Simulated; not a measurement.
# In4Se6, a composed functional: a self-consistent calculation at fixed positions

Program: an electronic-structure code (development build), plane waves with its own PAW datasets. The cell is a slab in vacuum. It was generated, and needn't be a real material.

## Input

Lengths are in Å, energies in eV and positions fractional. Keys for the starting density, mixing and convergence are left out.

```yaml
crystal:
  lattice:
    - [7.137231, 0.0, 0.0]
    - [3.157518, -5.923614, 0.0]
    - [0.0, 0.0, 22.26740544]
  atoms:
    - { symbol: In, position: [0.002888, 0.531174, 0.43547837] }
    - { symbol: In, position: [0.429587, 0.829941, 0.38172386] }
    - { symbol: In, position: [0.779161, 0.17246, 0.50577543] }
    - { symbol: In, position: [0.347506, 0.869912, 0.55906259] }
    - { symbol: Se, position: [0.623796, 0.588869, 0.48811955] }
    - { symbol: Se, position: [0.715298, 0.992705, 0.40954618] }
    - { symbol: Se, position: [0.529544, 0.141027, 0.58217122] }
    - { symbol: Se, position: [0.160774, 0.134515, 0.45790706] }
    - { symbol: Se, position: [0.043783, 0.712554, 0.53636218] }
    - { symbol: Se, position: [0.957605, 0.242334, 0.61827614] }
kpoints:
  mp_grid: { grid: [3, 3, 1], shift: [0.0, 0.0, 0.0] }
magnetization:
  spin_polarized: false
scf:
  occupations: { method: fermi_dirac }
  lower_state_search: "off"
hamiltonian:
  pseudopotentials: { kind: paw }
  xc: { exchange: r2scan, correlation: pbesol }
efield:
  axis: 3
  dipole_correction: true
  amplitude: -0.049
basis:
  ecutwfc: 500
```

## Result

- Free energy: -55387.6232 eV per cell, -5538.7623 eV per atom (its zero depends on the PAW datasets)
- Energy extrapolated to zero smearing: -55387.5091 eV per cell
- Valence electrons: 148
- k-points at the start of the run: 5
- Spin: not polarised

Electrons near each atom are the smooth valence density's integral over a sphere (radii in Å: In 1.40, Se 1.40). The spheres may overlap, only waves up to 11 Å⁻¹ are summed, and the values aren't ionic charges.

| Atom | Electrons |
|---|---|
| In 1 | 11.38 |
| In 2 | 11.33 |
| In 3 | 11.46 |
| In 4 | 11.26 |
| Se 5 | 15.22 |
| Se 6 | 15.00 |
| Se 7 | 14.90 |
| Se 8 | 15.22 |
| Se 9 | 14.94 |
| Se 10 | 14.71 |

Long-wave Fourier components of the smooth valence density, as its integral over the cell times exp(-iG·r), in electrons:

| h k l | d, Å | Re | Im |
|---|---|---|---|
| 0 0 1 | 22.267 | -131 | -0.24 |
| 0 0 2 | 11.134 | 89.2 | 0.53 |
| 0 0 3 | 7.423 | -39.2 | -0.96 |
| 1 0 0 | 6.298 | 4.63 | 11.7 |
| 1 0 1 | 6.061 | -3.07 | -4.00 |
| 1 0 -1 | 6.061 | -6.64 | -16.7 |
| 1 1 0 | 5.924 | -4.92 | -16.3 |
| 0 1 0 | 5.924 | 25.4 | -3.99 |
| 1 1 1 | 5.725 | 3.44 | 21.0 |
| 1 1 -1 | 5.725 | 3.85 | 4.81 |
| 0 1 1 | 5.724 | -5.40 | 0.40 |
| 0 1 -1 | 5.724 | -35.2 | 3.82 |
| 0 0 4 | 5.567 | -0.17 | 1.53 |
| 1 0 2 | 5.482 | 1.26 | 0.75 |

This state isn't known to be the ground state.
